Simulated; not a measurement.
# IrP6Ba, r2SCAN with spin-orbit coupling: a self-consistent calculation at fixed positions

Program: an electronic-structure code (development build), plane waves with its own PAW datasets. The cell is a known structure type with other elements put in, at an estimated volume. It was generated, and needn't be a real material.

## Input

Lengths are in Å, energies in eV and positions fractional. Keys for the starting density, mixing and convergence are left out.

```yaml
crystal:
  lattice:
    - [4.042745, 2.334085, 2.653656]
    - [-4.042745, 2.334085, 2.653656]
    - [0.0, -4.668158, 2.653656]
  atoms:
    - { symbol: Ir, position: [0.0, 0.0, 0.0] }
    - { symbol: P, position: [0.2369, 0.3236, 0.9315] }
    - { symbol: P, position: [0.9315, 0.2369, 0.3236] }
    - { symbol: P, position: [0.3236, 0.9315, 0.2369] }
    - { symbol: P, position: [0.7631, 0.6764, 0.0685] }
    - { symbol: P, position: [0.0685, 0.7631, 0.6764] }
    - { symbol: P, position: [0.6764, 0.0685, 0.7631] }
    - { symbol: Ba, position: [0.5, 0.5001, 0.5] }
kpoints:
  mp_grid: { grid: [4, 4, 4], shift: [0.0, 0.0, 0.0] }
magnetization:
  noncollinear: true
  spin_orbit: true
scf:
  occupations: { method: fermi_dirac }
hamiltonian:
  pseudopotentials: { kind: paw_fr }
  xc: r2scan
basis:
  ecutwfc: 500
```

## Result

- Free energy: -22421.7704 eV per cell, -2802.7213 eV per atom (its zero depends on the PAW datasets)
- Energy extrapolated to zero smearing: -22421.6676 eV per cell
- Valence electrons: 57
- k-points at the start of the run: 36
- Spin: spinor wavefunctions, with every site's spin moment under 0.01 μB

Electrons near each atom are the smooth valence density's integral over a sphere (radii in Å: Ir 1.40, P 1.39, Ba 1.40). The spheres may overlap, only waves up to 11 Å⁻¹ are summed, and the values aren't ionic charges.

| Atom | Electrons |
|---|---|
| Ir 1 | 17.71 |
| P 2 | 4.69 |
| P 3 | 4.69 |
| P 4 | 4.69 |
| P 5 | 4.69 |
| P 6 | 4.69 |
| P 7 | 4.69 |
| Ba 8 | 7.54 |

Long-wave Fourier components of the smooth valence density, as its integral over the cell times exp(-iG·r), in electrons:

| h k l | d, Å | Re | Im |
|---|---|---|---|
| 0 1 0 | 5.258 | 11.1 | 0.00 |
| 1 0 0 | 5.258 | 11.1 | 0.00 |
| 0 0 1 | 5.258 | 11.1 | 0.00 |
| 0 1 -1 | 4.043 | 16.2 | 0.00 |
| 1 0 -1 | 4.043 | 16.2 | 0.00 |
| 1 -1 0 | 4.043 | 16.2 | 0.00 |
| 1 1 0 | 3.460 | 13.5 | 0.00 |
| 0 1 1 | 3.460 | 13.5 | 0.00 |
| 1 0 1 | 3.460 | 13.5 | 0.00 |
| 1 1 -1 | 3.205 | 10.3 | 0.00 |
| 1 -1 1 | 3.205 | 10.3 | 0.00 |
| 1 -1 -1 | 3.205 | 10.3 | 0.00 |
| 1 1 1 | 2.654 | -1.15 | 0.00 |
| 0 2 0 | 2.629 | 8.87 | 0.00 |

This state isn't known to be the ground state.
